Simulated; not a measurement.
# MnBa2TeO6, PBE: a self-consistent calculation at fixed positions

Program: an electronic-structure code (development build), plane waves with its own PAW datasets. The cell is strained, with displaced atoms. It was generated, and needn't be a real material.

## Input

Lengths are in Å, energies in eV and positions fractional. Keys for the starting density, mixing and convergence are left out.

```yaml
crystal:
  lattice:
    - [2.884128, 1.714825, 4.683272]
    - [-2.988253, 1.687734, 4.756637]
    - [-0.075523, -3.256514, 4.6683]
  atoms:
    - { symbol: Mn, position: [0.99873, 0.017126, 0.001848] }
    - { symbol: Ba, position: [0.236997, 0.250114, 0.250193] }
    - { symbol: Ba, position: [0.72372, 0.718058, 0.772311] }
    - { symbol: Te, position: [0.542777, 0.516329, 0.473797] }
    - { symbol: O, position: [0.743803, 0.702644, 0.27023] }
    - { symbol: O, position: [0.265239, 0.73668, 0.721736] }
    - { symbol: O, position: [0.747186, 0.231983, 0.750538] }
    - { symbol: O, position: [0.683283, 0.271229, 0.264249] }
    - { symbol: O, position: [0.279292, 0.283981, 0.732307] }
    - { symbol: O, position: [0.288391, 0.761907, 0.2337] }
kpoints:
  mp_grid: { grid: [4, 4, 4], shift: [0.0, 0.5, 0.0] }
magnetization:
  spin_polarized: true
  magnetic_field: -2.71
scf:
  occupations: { method: cold, width: 0.0168 }
hamiltonian:
  pseudopotentials: { kind: paw }
  xc: pbe
basis:
  ecutwfc: 420
```

## Result

- Free energy: -26183.8156 eV per cell, -2618.3816 eV per atom (its zero depends on the PAW datasets)
- Energy extrapolated to zero smearing: -26183.8156 eV per cell
- Valence electrons: 87
- k-points at the start of the run: 32
- Spin: collinear
- Total spin moment of the cell: about -5.0 μB

Electrons near each atom are the smooth valence density's integral over a sphere (radii in Å: Mn 1.40, Ba 1.40, Te 1.40, O 0.95). The spheres may overlap, only waves up to 11 Å⁻¹ are summed, and the values aren't ionic charges. The spin moments are the program's own, from other spheres that don't overlap.

| Atom | Electrons | Spin moment, μB |
|---|---|---|
| Mn 1 | 14.16 | -3.93 |
| Ba 2 | 7.42 | 0.00 |
| Ba 3 | 7.44 | 0.00 |
| Te 4 | 16.10 | -0.01 |
| O 5 | 6.10 | -0.03 |
| O 6 | 5.71 | -0.04 |
| O 7 | 5.74 | -0.05 |
| O 8 | 5.74 | -0.06 |
| O 9 | 5.68 | -0.07 |
| O 10 | 5.73 | -0.06 |

Long-wave Fourier components of the smooth valence density, as the integral over the cell of the density times exp(-iG·r), in electrons:

| h k l | d, Å | Re | Im |
|---|---|---|---|
| 0 1 0 | 4.787 | -3.86 | -0.36 |
| 1 0 0 | 4.757 | -5.12 | 2.88 |
| 1 1 1 | 4.701 | -2.94 | 1.31 |
| 0 0 1 | 4.646 | -0.78 | -2.09 |
| 0 1 1 | 4.140 | 23.0 | -0.17 |
| 1 1 0 | 4.096 | 22.7 | -6.90 |
| 1 0 1 | 4.034 | 22.5 | 0.16 |
| 1 -1 0 | 2.935 | 17.3 | -1.54 |
| 1 2 1 | 2.932 | 16.7 | -4.98 |
| 1 0 -1 | 2.892 | 16.2 | -4.10 |
| 2 1 1 | 2.880 | 15.4 | 1.70 |
| 0 1 -1 | 2.868 | 16.5 | -3.01 |
| 1 1 2 | 2.845 | 16.3 | -3.50 |
| 0 2 1 | 2.519 | 2.54 | -1.77 |

This state isn't known to be the ground state.
